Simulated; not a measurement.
# As4Ho2, r2SCAN: a self-consistent calculation at fixed positions

Program: an electronic-structure code (development build), plane waves with its own PAW datasets. The cell is a known structure type with other elements put in, then strained and with its atoms displaced. It was generated, and needn't be a real material.

## Input

Lengths are in Å, energies in eV and positions fractional. Keys for the starting density, mixing and convergence are left out.

```yaml
crystal:
  lattice:
    - [4.400459, 0.022577, 0.017005]
    - [0.020356, 3.939467, -0.074068]
    - [-1.83251, -0.160141, 7.975059]
  atoms:
    - { symbol: As, position: [0.062169, 0.169301, 0.624208] }
    - { symbol: As, position: [0.946012, 0.725435, 0.361753] }
    - { symbol: Ho, position: [0.398052, 0.27444, 0.298614] }
    - { symbol: Ho, position: [0.629242, 0.753459, 0.713123] }
    - { symbol: As, position: [0.874742, 0.268506, 0.028407] }
    - { symbol: As, position: [0.173577, 0.743484, 0.012779] }
kpoints:
  mp_grid: { grid: [4, 5, 3], shift: [0.0, 0.0, 0.5] }
magnetization:
  spin_polarized: false
scf:
  occupations: { method: fermi_dirac }
  lower_state_search: standard
hamiltonian:
  pseudopotentials: { kind: paw }
  xc: r2scan
basis:
  ecutwfc: 500
```

## Result

- Free energy: -42119.2939 eV per cell, -7019.8823 eV per atom (its zero depends on the PAW datasets)
- Energy extrapolated to zero smearing: -42118.9392 eV per cell
- Valence electrons: 102
- k-points at the start of the run: 31
- Spin: not polarised

Electrons near each atom are the smooth valence density's integral over a sphere (radii in Å: As 1.40, Ho 1.40). The spheres may overlap, only waves up to 11 Å⁻¹ are summed, and the values aren't ionic charges.

| Atom | Electrons |
|---|---|
| As 1 | 14.07 |
| As 2 | 14.05 |
| Ho 3 | 18.96 |
| Ho 4 | 18.89 |
| As 5 | 14.23 |
| As 6 | 14.22 |

Long-wave Fourier components of the smooth valence density, as its integral over the cell times exp(-iG·r), in electrons:

| h k l | d, Å | Re | Im |
|---|---|---|---|
| 0 0 1 | 7.978 | -1.54 | -4.09 |
| 1 0 0 | 4.293 | 12.4 | -0.69 |
| 1 0 -1 | 4.184 | 18.9 | -0.18 |
| 0 0 2 | 3.989 | -6.68 | -4.12 |
| 0 1 0 | 3.937 | 0.00 | 1.56 |
| 0 1 -1 | 3.585 | 10.8 | -6.93 |
| 0 1 1 | 3.479 | -18.2 | 8.89 |
| 1 0 1 | 3.474 | -8.03 | -2.34 |
| 1 0 -2 | 3.307 | 25.4 | 0.39 |
| 1 1 0 | 2.904 | -4.78 | -1.12 |
| 1 -1 0 | 2.899 | 11.6 | -1.54 |
| 1 1 -1 | 2.898 | -11.3 | -1.82 |
| 0 1 -2 | 2.857 | 6.80 | 4.84 |
| 1 -1 -1 | 2.837 | 0.53 | -1.88 |

This state isn't known to be the ground state.
